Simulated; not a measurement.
# Ce2Cr2Pb6, a composed functional: a self-consistent calculation at fixed positions

Program: an electronic-structure code (development build), plane waves with its own PAW datasets. The cell is a known structure type with other elements put in, then strained and with its atoms displaced. It was generated, and needn't be a real material.

## Input

Lengths are in Å, energies in eV and positions fractional. Keys for the starting density, mixing and convergence are left out.

```yaml
crystal:
  lattice:
    - [7.143875, 0.003138, -0.008055]
    - [-3.569219, 6.135853, -0.011843]
    - [-0.007494, -0.017051, 6.523294]
  atoms:
    - { symbol: Ce, position: [0.348605, 0.671807, 0.764126] }
    - { symbol: Ce, position: [0.642227, 0.338274, 0.210085] }
    - { symbol: Cr, position: [0.047684, 0.040252, 0.001861] }
    - { symbol: Cr, position: [0.989097, 0.025595, 0.538401] }
    - { symbol: Pb, position: [0.137816, 0.379874, 0.228295] }
    - { symbol: Pb, position: [0.799423, 0.156255, 0.773693] }
    - { symbol: Pb, position: [0.574365, 0.789541, 0.228823] }
    - { symbol: Pb, position: [0.795092, 0.625318, 0.76053] }
    - { symbol: Pb, position: [0.166883, 0.768924, 0.256372] }
    - { symbol: Pb, position: [0.423949, 0.19274, 0.727525] }
kpoints:
  mp_grid: { grid: [3, 3, 3], shift: [0.0, 0.0, 0.0] }
magnetization:
  spin_polarized: false
scf:
  occupations: { method: fermi_dirac }
  lower_state_search: standard
hamiltonian:
  pseudopotentials: { kind: paw }
  xc: { exchange: r2scan, correlation: pbe }
basis:
  ecutwfc: 500
```

## Result

- Free energy: -91451.0327 eV per cell, -9145.1033 eV per atom (its zero depends on the PAW datasets)
- Energy extrapolated to zero smearing: -91450.6619 eV per cell
- Valence electrons: 136
- k-points at the start of the run: 14
- Spin: not polarised

Electrons near each atom are the smooth valence density's integral over a sphere (radii in Å: Ce 1.40, Cr 1.40, Pb 1.40). The spheres may overlap, only waves up to 11 Å⁻¹ are summed, and the values aren't ionic charges.

| Atom | Electrons |
|---|---|
| Ce 1 | 9.23 |
| Ce 2 | 9.22 |
| Cr 3 | 13.02 |
| Cr 4 | 13.00 |
| Pb 5 | 12.23 |
| Pb 6 | 12.22 |
| Pb 7 | 12.12 |
| Pb 8 | 12.11 |
| Pb 9 | 12.17 |
| Pb 10 | 12.16 |

Long-wave Fourier components of the smooth valence density, as its integral over the cell times exp(-iG·r), in electrons:

| h k l | d, Å | Re | Im |
|---|---|---|---|
| 0 0 1 | 6.523 | 7.22 | 3.14 |
| 1 0 0 | 6.177 | 12.9 | 0.09 |
| 1 -1 0 | 6.172 | 11.2 | 5.30 |
| 0 1 0 | 6.137 | 13.5 | -2.30 |
| 1 0 -1 | 4.495 | 15.4 | 2.22 |
| 1 -1 1 | 4.485 | 10.8 | 7.78 |
| 1 -1 -1 | 4.482 | -11.6 | -6.28 |
| 0 1 -1 | 4.482 | -13.8 | -10.2 |
| 1 0 1 | 4.475 | -16.0 | -3.44 |
| 0 1 1 | 4.458 | 9.62 | 7.01 |
| 2 -1 0 | 3.572 | 19.4 | 8.65 |
| 1 1 0 | 3.552 | 18.1 | -4.68 |
| 1 -2 0 | 3.549 | 18.7 | 7.33 |
| 0 0 2 | 3.262 | -38.3 | -8.93 |

This state isn't known to be the ground state.
